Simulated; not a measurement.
# Tl2Nb2F8, r2SCAN: a self-consistent calculation at fixed positions

Program: an electronic-structure code (development build), plane waves with its own PAW datasets. The cell is a known structure type with other elements put in, at an estimated volume. It was generated, and needn't be a real material.

## Input

Lengths are in Å, energies in eV and positions fractional. Keys for the starting density, mixing and convergence are left out.

```yaml
crystal:
  lattice:
    - [-0.163627, 5.816318, 3.731995]
    - [3.879146, 0.0, 3.731995]
    - [4.2064, 0.0, -3.731995]
  atoms:
    - { symbol: Tl, position: [0.7526, 0.6237, 0.1263] }
    - { symbol: Tl, position: [0.2474, 0.3763, 0.8737] }
    - { symbol: Nb, position: [0.7156, 0.1422, 0.6078] }
    - { symbol: Nb, position: [0.2844, 0.8578, 0.3922] }
    - { symbol: F, position: [0.5636, 0.4299, 0.779] }
    - { symbol: F, position: [0.5636, 0.0065, 0.2846] }
    - { symbol: F, position: [0.4364, 0.5701, 0.221] }
    - { symbol: F, position: [0.4364, 0.9935, 0.7154] }
    - { symbol: F, position: [0.9198, 0.2878, 0.5543] }
    - { symbol: F, position: [0.9198, 0.7924, 0.8655] }
    - { symbol: F, position: [0.0802, 0.7122, 0.4457] }
    - { symbol: F, position: [0.0802, 0.2076, 0.1345] }
kpoints:
  mp_grid: { grid: [3, 4, 4], shift: [0.0, 0.0, 0.5] }
magnetization:
  spin_polarized: false
scf:
  occupations: { method: fermi_dirac, width: 0.0451 }
  lower_state_search: "off"
hamiltonian:
  pseudopotentials: { kind: paw }
  xc: r2scan
basis:
  ecutwfc: 500
```

## Result

- Free energy: -38524.8852 eV per cell, -3210.4071 eV per atom (its zero depends on the PAW datasets)
- Energy extrapolated to zero smearing: -38524.8259 eV per cell
- Valence electrons: 108
- k-points at the start of the run: 24
- Spin: not polarised

Electrons near each atom are the smooth valence density's integral over a sphere (radii in Å: Tl 1.40, Nb 1.40, F 0.96). The spheres may overlap, only waves up to 11 Å⁻¹ are summed, and the values aren't ionic charges.

| Atom | Electrons |
|---|---|
| Tl 1 | 11.31 |
| Tl 2 | 11.31 |
| Nb 3 | 11.54 |
| Nb 4 | 11.54 |
| F 5 | 6.76 |
| F 6 | 6.76 |
| F 7 | 6.76 |
| F 8 | 6.76 |
| F 9 | 6.78 |
| F 10 | 6.78 |
| F 11 | 6.78 |
| F 12 | 6.78 |

Long-wave Fourier components of the smooth valence density, as its integral over the cell times exp(-iG·r), in electrons:

| h k l | d, Å | Re | Im |
|---|---|---|---|
| 1 0 0 | 5.816 | -5.36 | 0.00 |
| 0 0 1 | 5.050 | -5.10 | 0.00 |
| 1 0 -1 | 5.050 | 5.10 | 0.00 |
| 0 1 0 | 4.873 | -0.59 | 0.00 |
| 1 1 0 | 4.873 | -0.59 | 0.00 |
| 1 1 1 | 3.317 | -30.6 | 0.00 |
| 1 -1 -1 | 3.317 | 30.6 | 0.00 |
| 1 0 1 | 3.189 | -3.84 | 0.00 |
| 2 0 -1 | 3.189 | 3.84 | 0.00 |
| 1 -1 0 | 3.143 | -5.30 | 0.00 |
| 2 1 0 | 3.143 | -5.30 | 0.00 |
| 0 1 -1 | 3.141 | -27.9 | 0.00 |
| 2 1 -1 | 3.141 | 27.9 | 0.00 |
| 2 0 0 | 2.908 | 1.20 | 0.00 |

This state isn't known to be the ground state.
